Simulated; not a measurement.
# Cs2InNaF6, PBE: a self-consistent calculation at fixed positions

Program: an electronic-structure code (development build), plane waves with its own PAW datasets. The cell is strained, with displaced atoms. It was generated, and needn't be a real material.

## Input

Lengths are in Å, energies in eV and positions fractional. Keys for the starting density, mixing and convergence are left out.

```yaml
crystal:
  lattice:
    - [0.01251, 4.575105, 4.55647]
    - [4.574139, -0.003784, 4.572764]
    - [4.557474, 4.574735, 0.012881]
  atoms:
    - { symbol: Cs, position: [0.266786, 0.259556, 0.227726] }
    - { symbol: Cs, position: [0.743674, 0.743965, 0.740455] }
    - { symbol: In, position: [0.985248, 0.005009, 0.994464] }
    - { symbol: Na, position: [0.465362, 0.512702, 0.505609] }
    - { symbol: F, position: [0.739692, 0.211314, 0.253319] }
    - { symbol: F, position: [0.21242, 0.737737, 0.268454] }
    - { symbol: F, position: [0.228371, 0.735262, 0.792702] }
    - { symbol: F, position: [0.775626, 0.223243, 0.775417] }
    - { symbol: F, position: [0.250841, 0.239037, 0.756638] }
    - { symbol: F, position: [0.749502, 0.775785, 0.258973] }
kpoints:
  mp_grid: { grid: [4, 4, 4], shift: [0.0, 0.0, 0.0] }
magnetization:
  spin_polarized: false
scf:
  occupations: { method: fermi_dirac }
  lower_state_search: "off"
hamiltonian:
  pseudopotentials: { kind: paw }
  xc: pbe
basis:
  ecutwfc: 420
```

## Result

- Free energy: -23286.2036 eV per cell, -2328.6204 eV per atom (its zero depends on the PAW datasets)
- Energy extrapolated to zero smearing: -23286.2036 eV per cell
- Valence electrons: 82
- k-points at the start of the run: 36
- Spin: not polarised

Electrons near each atom are the smooth valence density's integral over a sphere (radii in Å: Cs 1.40, In 1.40, Na 1.40, F 0.96). The spheres may overlap, only waves up to 11 Å⁻¹ are summed, and the values aren't ionic charges.

| Atom | Electrons |
|---|---|
| Cs 1 | 6.70 |
| Cs 2 | 6.70 |
| In 3 | 11.52 |
| Na 4 | 8.31 |
| F 5 | 6.69 |
| F 6 | 6.67 |
| F 7 | 6.68 |
| F 8 | 6.72 |
| F 9 | 6.67 |
| F 10 | 6.69 |

Long-wave Fourier components of the smooth valence density, as its integral over the cell times exp(-iG·r), in electrons:

| h k l | d, Å | Re | Im |
|---|---|---|---|
| 0 1 0 | 5.285 | 4.98 | 0.52 |
| 1 1 1 | 5.279 | 9.43 | 0.34 |
| 1 0 0 | 5.260 | 4.72 | -0.62 |
| 0 0 1 | 5.259 | 4.71 | 0.34 |
| 1 0 1 | 4.577 | 19.5 | 1.93 |
| 0 1 1 | 4.559 | 19.5 | -3.51 |
| 1 1 0 | 4.558 | 18.6 | 8.17 |
| 1 2 1 | 3.234 | 11.1 | 1.02 |
| 1 -1 0 | 3.232 | 10.2 | 5.09 |
| 0 1 -1 | 3.231 | 9.97 | -1.04 |
| 1 1 2 | 3.229 | 10.6 | 2.44 |
| 2 1 1 | 3.228 | 10.1 | 6.83 |
| 1 0 -1 | 3.213 | 9.88 | -0.03 |
| 1 -1 1 | 2.761 | -0.89 | 0.08 |

This state isn't known to be the ground state.
